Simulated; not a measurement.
# Au8C2Te2Na2, r2SCAN: a self-consistent calculation at fixed positions

Program: an electronic-structure code (development build), plane waves with its own PAW datasets. The cell is a stack of two films. It was generated, and needn't be a real material.

## Input

Lengths are in Å, energies in eV and positions fractional. Keys for the starting density, mixing and convergence are left out.

```yaml
crystal:
  lattice:
    - [4.956536, -0.082671, -0.02459]
    - [-0.137312, 8.190374, 0.156951]
    - [-0.038861, 0.149337, 7.861205]
  atoms:
    - { symbol: Au, position: [0.835383, 0.278003, 0.05767] }
    - { symbol: Au, position: [0.838323, 0.980971, 0.30894] }
    - { symbol: Au, position: [0.340064, 0.13743, 0.208676] }
    - { symbol: Au, position: [0.181561, 0.774461, 0.059711] }
    - { symbol: Au, position: [0.674598, 0.625214, 0.201435] }
    - { symbol: Au, position: [0.185763, 0.464039, 0.337018] }
    - { symbol: C, position: [0.990734, 0.525291, 0.084984] }
    - { symbol: C, position: [0.989903, 0.014563, 0.067566] }
    - { symbol: Te, position: [0.911624, 0.451464, 0.704737] }
    - { symbol: Te, position: [0.409338, 0.946274, 0.857571] }
    - { symbol: Au, position: [0.894136, 0.959328, 0.706702] }
    - { symbol: Au, position: [0.427615, 0.445494, 0.870369] }
    - { symbol: Na, position: [0.410426, 0.696405, 0.548749] }
    - { symbol: Na, position: [0.419113, 0.208817, 0.548719] }
kpoints:
  mp_grid: { grid: [4, 3, 3], shift: [0.5, 0.0, 0.0] }
magnetization:
  spin_polarized: false
scf:
  occupations: { method: methfessel_paxton, width: 0.0314 }
  lower_state_search: "off"
hamiltonian:
  pseudopotentials: { kind: paw }
  xc: r2scan
basis:
  ecutwfc: 500
```

## Result

- Free energy: -122768.9948 eV per cell, -8769.2139 eV per atom (its zero depends on the PAW datasets)
- Energy extrapolated to zero smearing: -122768.9948 eV per cell
- Valence electrons: 210
- k-points at the start of the run: 18
- Spin: not polarised

Electrons near each atom are the smooth valence density's integral over a sphere (radii in Å: Au 1.40, C 1.06, Te 1.40, Na 1.40). The spheres may overlap, only waves up to 11 Å⁻¹ are summed, and the values aren't ionic charges.

| Atom | Electrons |
|---|---|
| Au 1 | 17.82 |
| Au 2 | 17.84 |
| Au 3 | 17.81 |
| Au 4 | 18.05 |
| Au 5 | 17.86 |
| Au 6 | 17.80 |
| C 7 | 3.57 |
| C 8 | 3.51 |
| Te 9 | 14.03 |
| Te 10 | 14.28 |
| Au 11 | 17.77 |
| Au 12 | 17.74 |
| Na 13 | 8.25 |
| Na 14 | 8.27 |

Long-wave Fourier components of the smooth valence density, as its integral over the cell times exp(-iG·r), in electrons:

| h k l | d, Å | Re | Im |
|---|---|---|---|
| 0 1 0 | 8.182 | -1.35 | -3.72 |
| 0 0 1 | 7.857 | 29.8 | -21.0 |
| 0 1 1 | 5.778 | -2.77 | 1.92 |
| 0 1 -1 | 5.563 | 0.25 | -0.26 |
| 1 0 0 | 4.954 | 4.91 | -5.96 |
| 1 -1 0 | 4.302 | 4.29 | 6.28 |
| 1 0 -1 | 4.208 | 1.41 | 3.63 |
| 1 1 0 | 4.177 | 8.41 | 8.43 |
| 1 0 1 | 4.174 | -3.54 | -8.44 |
| 0 2 0 | 4.091 | 33.4 | 10.8 |
| 0 0 2 | 3.928 | -29.9 | -13.1 |
| 1 -1 -1 | 3.818 | -19.4 | -9.75 |
| 1 -1 1 | 3.730 | -15.3 | -29.2 |
| 1 1 1 | 3.706 | 22.8 | -5.89 |

This state isn't known to be the ground state.
